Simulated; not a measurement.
# Zr4Zn2Ge2Se8, BLYP: a self-consistent calculation at fixed positions

Program: an electronic-structure code (development build), plane waves with its own PAW datasets. The cell is a known structure type with other elements put in, then strained and with its atoms displaced. It was generated, and needn't be a real material.

## Input

Lengths are in Å, energies in eV and positions fractional. Keys for the starting density, mixing and convergence are left out.

```yaml
crystal:
  lattice:
    - [6.489972, -0.047869, -0.075722]
    - [-0.050115, 7.076203, -0.086127]
    - [-0.104244, -0.103437, 8.454516]
  atoms:
    - { symbol: Zr, position: [0.088732, 0.847204, 0.902721] }
    - { symbol: Zr, position: [0.547907, 0.159346, 0.381459] }
    - { symbol: Zr, position: [0.538765, 0.68625, 0.108793] }
    - { symbol: Zr, position: [0.057276, 0.329216, 0.619321] }
    - { symbol: Zn, position: [0.537741, 0.679484, 0.646108] }
    - { symbol: Zn, position: [0.022494, 0.318577, 0.141934] }
    - { symbol: Ge, position: [0.005471, 0.835589, 0.392846] }
    - { symbol: Ge, position: [0.51329, 0.15944, 0.886754] }
    - { symbol: Se, position: [0.642294, 0.336008, 0.645989] }
    - { symbol: Se, position: [0.154279, 0.66571, 0.155587] }
    - { symbol: Se, position: [0.653736, 0.864523, 0.890554] }
    - { symbol: Se, position: [0.130779, 0.141182, 0.384827] }
    - { symbol: Se, position: [0.646157, 0.836213, 0.385579] }
    - { symbol: Se, position: [0.192227, 0.191644, 0.89756] }
    - { symbol: Se, position: [0.158872, 0.655995, 0.617995] }
    - { symbol: Se, position: [0.649715, 0.332295, 0.109316] }
kpoints:
  mp_grid: { grid: [3, 3, 2], shift: [0.0, 0.5, 0.0] }
magnetization:
  spin_polarized: false
scf:
  occupations: { method: fermi_dirac }
  lower_state_search: "off"
hamiltonian:
  pseudopotentials: { kind: paw }
  xc: blyp
basis:
  ecutwfc: 420
```

## Result

- Free energy: -75897.0670 eV per cell, -4743.5667 eV per atom (its zero depends on the PAW datasets)
- Energy extrapolated to zero smearing: -75896.8320 eV per cell
- Valence electrons: 228
- k-points at the start of the run: 10
- Spin: not polarised

Electrons near each atom are the smooth valence density's integral over a sphere (radii in Å: Zr 1.40, Zn 1.40, Ge 1.40, Se 1.40). The spheres may overlap, only waves up to 11 Å⁻¹ are summed, and the values aren't ionic charges.

| Atom | Electrons |
|---|---|
| Zr 1 | 10.11 |
| Zr 2 | 10.20 |
| Zr 3 | 10.28 |
| Zr 4 | 10.27 |
| Zn 5 | 11.28 |
| Zn 6 | 11.31 |
| Ge 7 | 13.16 |
| Ge 8 | 13.51 |
| Se 9 | 15.22 |
| Se 10 | 15.30 |
| Se 11 | 15.42 |
| Se 12 | 15.40 |
| Se 13 | 15.43 |
| Se 14 | 15.56 |
| Se 15 | 15.33 |
| Se 16 | 15.29 |

Long-wave Fourier components of the smooth valence density, as its integral over the cell times exp(-iG·r), in electrons:

| h k l | d, Å | Re | Im |
|---|---|---|---|
| 0 0 1 | 8.451 | 2.15 | -1.23 |
| 0 1 0 | 7.074 | 7.98 | -1.55 |
| 1 0 0 | 6.488 | -4.82 | -3.68 |
| 0 1 -1 | 5.492 | -4.33 | -6.69 |
| 0 1 1 | 5.360 | 6.51 | -13.4 |
| 1 0 -1 | 5.208 | -13.5 | 14.3 |
| 1 0 1 | 5.087 | -9.17 | -16.7 |
| 1 -1 0 | 4.817 | -2.27 | 0.18 |
| 1 1 0 | 4.746 | -2.90 | 4.87 |
| 0 0 2 | 4.225 | 10.1 | 3.36 |
| 1 1 -1 | 4.200 | -3.97 | 2.25 |
| 1 -1 -1 | 4.187 | -7.50 | -3.53 |
| 1 -1 1 | 4.183 | -2.55 | -4.12 |
| 1 1 1 | 4.079 | -6.79 | -5.90 |

This state isn't known to be the ground state.
